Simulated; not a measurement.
# Ni4Hf2, HSE06: a self-consistent calculation at fixed positions

Program: an electronic-structure code (development build), plane waves with its own PAW datasets. The cell matches entry 1522692 of the Crystallography Open Database, at 0.969 times its volume per atom.

## Input

Lengths are in Å, energies in eV and positions fractional. Keys for the starting density, mixing and convergence are left out.

```yaml
crystal:
  lattice:
    - [0.0, 3.41683946, 3.41683946]
    - [3.41683946, 0.0, 3.41683946]
    - [3.41683946, 3.41683946, 0.0]
  atoms:
    - { symbol: Ni, position: [0.625, 0.625, 0.625], spin: 2.0 }
    - { symbol: Ni, position: [0.125, 0.625, 0.625], spin: -2.0 }
    - { symbol: Ni, position: [0.625, 0.625, 0.125], spin: 2.0 }
    - { symbol: Ni, position: [0.625, 0.125, 0.625], spin: -2.0 }
    - { symbol: Hf, position: [0.0, 0.0, 0.0] }
    - { symbol: Hf, position: [0.25, 0.25, 0.25] }
kpoints:
  mp_grid: { grid: [5, 5, 5], shift: [0, 0, 0] }
magnetization:
  spin_polarized: true
scf:
  occupations: { method: fermi_dirac }
hamiltonian:
  pseudopotentials: { kind: paw }
  xc: hse06
basis:
  ecutwfc: 420
```

## Result

- Free energy: -54796.0854 eV per cell, -9132.6809 eV per atom (its zero depends on the PAW datasets)
- Energy extrapolated to zero smearing: -54796.0440 eV per cell
- Valence electrons: 124
- k-points at the start of the run: 27
- Spin: collinear
- Total spin moment of the cell: about 0.3 μB

Electrons near each atom are the smooth valence density's integral over a sphere (radii in Å: Ni 1.38, Hf 1.40). The spheres may overlap, only waves up to 11 Å⁻¹ are summed, and the values aren't ionic charges. The spin moments are the program's own, from other spheres that don't overlap.

| Atom | Electrons | Spin moment, μB |
|---|---|---|
| Ni 1 | 18.15 | 0.37 |
| Ni 2 | 18.15 | 0.37 |
| Ni 3 | 18.15 | 0.37 |
| Ni 4 | 18.15 | 0.37 |
| Hf 5 | 24.07 | -0.20 |
| Hf 6 | 24.07 | -0.20 |

Long-wave Fourier components of the smooth valence density, as its integral over the cell times exp(-iG·r), in electrons:

| h k l | d, Å | Re | Im |
|---|---|---|---|
| 0 0 1 | 3.945 | -1.39 | 1.39 |
| 0 1 0 | 3.945 | -1.39 | 1.39 |
| 1 0 0 | 3.945 | -1.39 | 1.39 |
| 1 1 1 | 3.945 | -1.39 | -1.39 |
| 0 1 -1 | 2.416 | 29.3 | 0.00 |
| 1 0 -1 | 2.416 | 29.3 | 0.00 |
| 1 1 2 | 2.416 | 29.3 | 0.00 |
| 1 2 1 | 2.416 | 29.3 | 0.00 |
| 1 -1 0 | 2.416 | 29.3 | 0.00 |
| 2 1 1 | 2.416 | 29.3 | 0.00 |
| 1 1 -1 | 2.060 | 27.7 | -27.7 |
| 1 2 0 | 2.060 | 27.7 | 27.7 |
| 2 1 0 | 2.060 | 27.7 | 27.7 |
| 2 2 1 | 2.060 | 27.7 | -27.7 |

This state isn't known to be the ground state.
